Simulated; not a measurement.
# Ag2Ge2Ca, r2SCAN with spin-orbit coupling: a self-consistent calculation at fixed positions

Program: an electronic-structure code (development build), plane waves with its own PAW datasets. The cell is strained, with displaced atoms. It was generated, and needn't be a real material.

## Input

Lengths are in Å, energies in eV and positions fractional. Keys for the starting density, mixing and convergence are left out.

```yaml
crystal:
  lattice:
    - [-0.107706, 4.413413, 0.130304]
    - [4.417616, -0.107706, -0.011249]
    - [2.169154, 1.988394, -5.362932]
  atoms:
    - { symbol: Ag, position: [0.753536, 0.19236, 0.50511] }
    - { symbol: Ag, position: [0.253702, 0.771655, 0.497884] }
    - { symbol: Ge, position: [0.332948, 0.391344, 0.245392] }
    - { symbol: Ge, position: [0.591703, 0.635052, 0.797753] }
    - { symbol: Ca, position: [0.02258, 0.988346, 0.99829] }
kpoints:
  mp_grid: { grid: [4, 5, 4], shift: [0.0, 0.0, 0.0] }
magnetization:
  noncollinear: true
  spin_orbit: true
scf:
  occupations: { method: fermi_dirac, width: 0.0628 }
hamiltonian:
  pseudopotentials: { kind: paw_fr }
  xc: r2scan
basis:
  ecutwfc: 500
```

## Result

- Free energy: -25615.0620 eV per cell, -5123.0124 eV per atom (its zero depends on the PAW datasets)
- Energy extrapolated to zero smearing: -25615.0508 eV per cell
- Valence electrons: 76
- k-points at the start of the run: 42
- Spin: spinor wavefunctions, with every site's spin moment under 0.01 μB

Electrons near each atom are the smooth valence density's integral over a sphere (radii in Å: Ag 1.40, Ge 1.40, Ca 1.40). The spheres may overlap, only waves up to 11 Å⁻¹ are summed, and the values aren't ionic charges.

| Atom | Electrons |
|---|---|
| Ag 1 | 18.22 |
| Ag 2 | 18.20 |
| Ge 3 | 13.11 |
| Ge 4 | 13.08 |
| Ca 5 | 8.38 |

Long-wave Fourier components of the smooth valence density, as its integral over the cell times exp(-iG·r), in electrons:

| h k l | d, Å | Re | Im |
|---|---|---|---|
| 0 0 1 | 5.415 | -21.2 | -0.14 |
| 1 0 0 | 4.167 | -8.27 | -4.66 |
| 0 1 1 | 4.092 | -17.5 | 3.78 |
| 0 1 0 | 4.083 | -1.90 | 2.70 |
| 1 0 1 | 3.997 | -12.3 | -2.74 |
| 1 -1 0 | 3.196 | -0.66 | 8.52 |
| 1 1 1 | 3.044 | -0.04 | -1.99 |
| 1 0 -1 | 2.877 | 16.5 | 3.31 |
| 1 -1 -1 | 2.809 | 30.3 | -3.20 |
| 0 1 2 | 2.799 | 18.0 | -1.98 |
| 0 1 -1 | 2.790 | 9.29 | 0.08 |
| 1 0 2 | 2.714 | 13.6 | -0.92 |
| 0 0 2 | 2.708 | 11.7 | 4.29 |
| 1 1 0 | 2.699 | 27.3 | 1.67 |

This state isn't known to be the ground state.
